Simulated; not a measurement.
# HfBF3, a composed functional: a self-consistent calculation at fixed positions

Program: an electronic-structure code (development build), plane waves with its own PAW datasets. The cell is a known structure type with other elements put in, at an estimated volume. It was generated, and needn't be a real material.

## Input

Lengths are in Å, energies in eV and positions fractional. Keys for the starting density, mixing and convergence are left out.

```yaml
crystal:
  lattice:
    - [3.812935, 0.0, 0.0]
    - [0.0, 3.812935, 0.0]
    - [0.0, 0.0, 3.812935]
  atoms:
    - { symbol: Hf, position: [0.0, 0.0, 0.0] }
    - { symbol: B, position: [0.5, 0.5, 0.5] }
    - { symbol: F, position: [0.0, 0.5, 0.5] }
    - { symbol: F, position: [0.5, 0.0, 0.5] }
    - { symbol: F, position: [0.5, 0.5, 0.0] }
kpoints:
  mp_grid: { grid: [5, 5, 5], shift: [0.5, 0.5, 0.5] }
magnetization:
  spin_polarized: false
scf:
  occupations: { method: fermi_dirac }
  lower_state_search: "off"
hamiltonian:
  pseudopotentials: { kind: paw }
  xc:
    exchange: { pbe: { weight: 1.0, kappa: 1.073, mu: 0.1424 } }
    correlation: pbe
basis:
  ecutwfc: 420
```

## Result

- Free energy: -18164.7804 eV per cell, -3632.9561 eV per atom (its zero depends on the PAW datasets)
- Energy extrapolated to zero smearing: -18164.7282 eV per cell
- Valence electrons: 50
- k-points at the start of the run: 10
- Spin: not polarised

Electrons near each atom are the smooth valence density's integral over a sphere (radii in Å: Hf 1.40, B 1.15, F 0.96). The spheres may overlap, only waves up to 11 Å⁻¹ are summed, and the values aren't ionic charges.

| Atom | Electrons |
|---|---|
| Hf 1 | 23.65 |
| B 2 | 2.47 |
| F 3 | 6.68 |
| F 4 | 6.68 |
| F 5 | 6.68 |

Long-wave Fourier components of the smooth valence density, as its integral over the cell times exp(-iG·r), in electrons:

| h k l | d, Å | Re | Im |
|---|---|---|---|
| 0 0 1 | 3.813 | 12.1 | 0.00 |
| 0 1 0 | 3.813 | 12.1 | 0.00 |
| 1 0 0 | 3.813 | 12.1 | 0.00 |
| 0 1 1 | 2.696 | 12.0 | 0.00 |
| 0 1 -1 | 2.696 | 12.0 | 0.00 |
| 1 0 1 | 2.696 | 12.0 | 0.00 |
| 1 0 -1 | 2.696 | 12.0 | 0.00 |
| 1 1 0 | 2.696 | 12.0 | 0.00 |
| 1 -1 0 | 2.696 | 12.0 | 0.00 |
| 1 1 1 | 2.201 | 25.9 | 0.00 |
| 1 1 -1 | 2.201 | 25.9 | 0.00 |
| 1 -1 1 | 2.201 | 25.9 | 0.00 |
| 1 -1 -1 | 2.201 | 25.9 | 0.00 |
| 0 0 2 | 1.907 | 23.1 | 0.00 |

This state isn't known to be the ground state.
